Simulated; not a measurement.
# NiCl2, a composed functional: a self-consistent calculation at fixed positions

Program: an electronic-structure code (development build), plane waves with its own PAW datasets. The cell is a known structure type with other elements put in, at an estimated volume. It was generated, and needn't be a real material.

## Input

Lengths are in Å, energies in eV and positions fractional. Keys for the starting density, mixing and convergence are left out.

```yaml
crystal:
  lattice:
    - [3.53180236, 0.0, 0.0]
    - [-1.76590118, 3.05863297, 0.0]
    - [-1.76590118, 1.01954134, 5.75180836]
  atoms:
    - { symbol: Ni, position: [0.0, 0.0, 0.0], spin: 2.0 }
    - { symbol: Cl, position: [0.58913, 0.41087, 0.7674], spin: 0.0 }
    - { symbol: Cl, position: [0.41087, 0.58913, 0.2326], spin: 0.0 }
kpoints:
  mp_grid: { grid: [4, 4, 2], shift: [0, 0, 0] }
magnetization:
  spin_polarized: true
scf:
  occupations: { method: fermi_dirac, width: 0.0368 }
hamiltonian:
  pseudopotentials: { kind: paw }
  xc:
    exchange: pbe
    correlation: pbe
    exx: { coeff: 0.137, omega: 0.216 }
basis:
  ecutwfc: 420
```

## Result

The hybrid ran on the mesh above. Its free energy and density were then corrected to a 6×6×3 mesh, by adding the change that a PBE run showed between the two meshes.

- Free energy: -8000.8989 eV per cell, -2666.9663 eV per atom (its zero depends on the PAW datasets)
- Valence electrons: 32
- k-points at the start of the run: 14
- Spin: collinear
- Total spin moment of the cell: about 2.0 μB

Electrons near each atom are the smooth valence density's integral over a sphere (radii in Å: Ni 1.38, Cl 1.28). The spheres may overlap, only waves up to 11 Å⁻¹ are summed, and the values aren't ionic charges. The spin moments are the program's own, from other spheres that don't overlap.

| Atom | Electrons | Spin moment, μB |
|---|---|---|
| Ni 1 | 17.21 | 1.61 |
| Cl 2 | 6.25 | 0.17 |
| Cl 3 | 6.25 | 0.17 |

Long-wave Fourier components of the smooth valence density, as its integral over the cell times exp(-iG·r), in electrons:

| h k l | d, Å | Re | Im |
|---|---|---|---|
| 0 0 1 | 5.752 | 17.6 | 0.00 |
| 0 1 0 | 3.012 | 7.51 | 0.00 |
| 1 0 0 | 3.012 | 7.51 | 0.00 |
| 1 -1 -1 | 3.012 | 7.51 | 0.00 |
| 0 1 1 | 2.883 | 16.0 | 0.00 |
| 1 0 -1 | 2.883 | 16.0 | 0.00 |
| 1 -1 0 | 2.883 | 16.0 | 0.00 |
| 0 0 2 | 2.876 | 6.83 | 0.00 |
| 0 1 -1 | 2.495 | 9.00 | 0.00 |
| 1 0 1 | 2.495 | 9.00 | 0.00 |
| 1 -1 -2 | 2.495 | 9.00 | 0.00 |
| 0 1 2 | 2.289 | 15.5 | 0.00 |
| 1 0 -2 | 2.289 | 15.5 | 0.00 |
| 1 -1 1 | 2.289 | 15.5 | 0.00 |

This state isn't known to be the ground state.
